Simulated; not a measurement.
# HfIr, r2SCAN with spin-orbit coupling: a self-consistent calculation at fixed positions

Program: an electronic-structure code (development build), plane waves with its own PAW datasets. The cell is a known structure type with other elements put in, then strained and with its atoms displaced. It was generated, and needn't be a real material.

## Input

Lengths are in Å, energies in eV and positions fractional. Keys for the starting density, mixing and convergence are left out.

```yaml
crystal:
  lattice:
    - [3.358892, -0.011203, -0.068733]
    - [-0.011203, 3.379448, -0.027114]
    - [-0.068733, -0.027114, 3.298134]
  atoms:
    - { symbol: Hf, position: [0.483551, 0.494824, 0.455048] }
    - { symbol: Ir, position: [0.999679, 0.018608, 0.980068], spin: 1, spin_axis: [0.43367, 0.0995, 0.89556] }
kpoints:
  mp_grid: { grid: [5, 5, 6], shift: [0.5, 0.5, 0.5] }
magnetization:
  noncollinear: true
  spin_orbit: true
scf:
  occupations: { method: fermi_dirac }
hamiltonian:
  pseudopotentials: { kind: paw_fr }
  xc: r2scan
basis:
  ecutwfc: 500
```

## Result

- Free energy: -27633.2213 eV per cell, -13816.6106 eV per atom (its zero depends on the PAW datasets)
- Energy extrapolated to zero smearing: -27633.1992 eV per cell
- Valence electrons: 43
- k-points at the start of the run: 150
- Spin: spinor wavefunctions, with every site's spin moment under 0.01 μB

Electrons near each atom are the smooth valence density's integral over a sphere (radii in Å: Hf 1.40, Ir 1.40). The spheres may overlap, only waves up to 11 Å⁻¹ are summed, and the values aren't ionic charges.

| Atom | Electrons |
|---|---|
| Hf 1 | 23.92 |
| Ir 2 | 15.99 |

Long-wave Fourier components of the smooth valence density, as the integral over the cell of the density times exp(-iG·r), in electrons:

| h k l | d, Å | Re | Im |
|---|---|---|---|
| 0 1 0 | 3.379 | -7.61 | -1.93 |
| 1 0 0 | 3.357 | -7.44 | -1.91 |
| 0 0 1 | 3.296 | -6.79 | -3.79 |
| 1 0 -1 | 2.402 | 21.9 | -3.54 |
| 1 -1 0 | 2.390 | 22.0 | 1.92 |
| 0 1 -1 | 2.379 | 21.3 | -5.38 |
| 1 1 0 | 2.373 | 21.7 | 1.10 |
| 0 1 1 | 2.340 | 20.9 | 4.47 |
| 1 0 1 | 2.304 | 20.1 | 6.19 |
| 1 1 -1 | 1.964 | -6.53 | 0.45 |
| 1 -1 -1 | 1.951 | -6.22 | 2.45 |
| 1 -1 1 | 1.919 | -5.85 | -2.76 |
| 1 1 1 | 1.889 | -5.38 | -4.54 |
| 0 2 0 | 1.690 | 13.5 | -0.29 |

This state isn't known to be the ground state.
